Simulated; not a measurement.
# Sc2, PBE: a self-consistent calculation at fixed positions

Program: an electronic-structure code (development build), plane waves with its own PAW datasets. The cell is a known structure type with other elements put in, then strained and with its atoms displaced. It was generated, and needn't be a real material.

## Input

Lengths are in Å, energies in eV and positions fractional. Keys for the starting density, mixing and convergence are left out.

```yaml
crystal:
  lattice:
    - [3.262276, 0.0693, 0.000306]
    - [-1.571122, 2.75756, 0.032025]
    - [0.000495, 0.060143, 5.244399]
  atoms:
    - { symbol: Sc, position: [0.37214, 0.619685, 0.255457] }
    - { symbol: Sc, position: [0.680716, 0.304298, 0.76478] }
kpoints:
  mp_grid: { grid: [6, 6, 4], shift: [0.0, 0.5, 0.5] }
magnetization:
  spin_polarized: false
scf:
  occupations: { method: fermi_dirac }
  lower_state_search: "off"
hamiltonian:
  pseudopotentials: { kind: paw }
  xc: pbe
basis:
  ecutwfc: 420
```

## Result

- Free energy: -4271.6264 eV per cell, -2135.8132 eV per atom (its zero depends on the PAW datasets)
- Energy extrapolated to zero smearing: -4271.5617 eV per cell
- Valence electrons: 22
- k-points at the start of the run: 72
- Spin: not polarised

Electrons near each atom are the smooth valence density's integral over a sphere (radii in Å: Sc 1.40). The spheres may overlap, only waves up to 11 Å⁻¹ are summed, and the values aren't ionic charges.

| Atom | Electrons |
|---|---|
| Sc 1 | 9.52 |
| Sc 2 | 9.52 |

Long-wave Fourier components of the smooth valence density, as its integral over the cell times exp(-iG·r), in electrons:

| h k l | d, Å | Re | Im |
|---|---|---|---|
| 0 0 1 | 5.243 | 0.53 | -0.03 |
| 1 0 0 | 2.869 | -6.71 | 1.12 |
| 0 1 0 | 2.790 | -6.26 | -1.52 |
| 1 -1 0 | 2.764 | -4.08 | 1.75 |
| 0 0 2 | 2.622 | -11.0 | 1.40 |
| 1 0 1 | 2.529 | -8.77 | 2.05 |
| 1 0 -1 | 2.505 | 8.52 | -0.88 |
| 0 1 1 | 2.487 | 8.50 | 1.50 |
| 1 -1 -1 | 2.457 | -9.18 | 3.26 |
| 0 1 -1 | 2.440 | -8.41 | -2.62 |
| 1 -1 1 | 2.433 | 8.40 | -4.25 |
| 1 0 2 | 1.946 | 4.01 | -1.21 |
| 0 1 2 | 1.933 | 4.72 | 0.53 |
| 1 0 -2 | 1.924 | 4.84 | -0.19 |

This state isn't known to be the ground state.
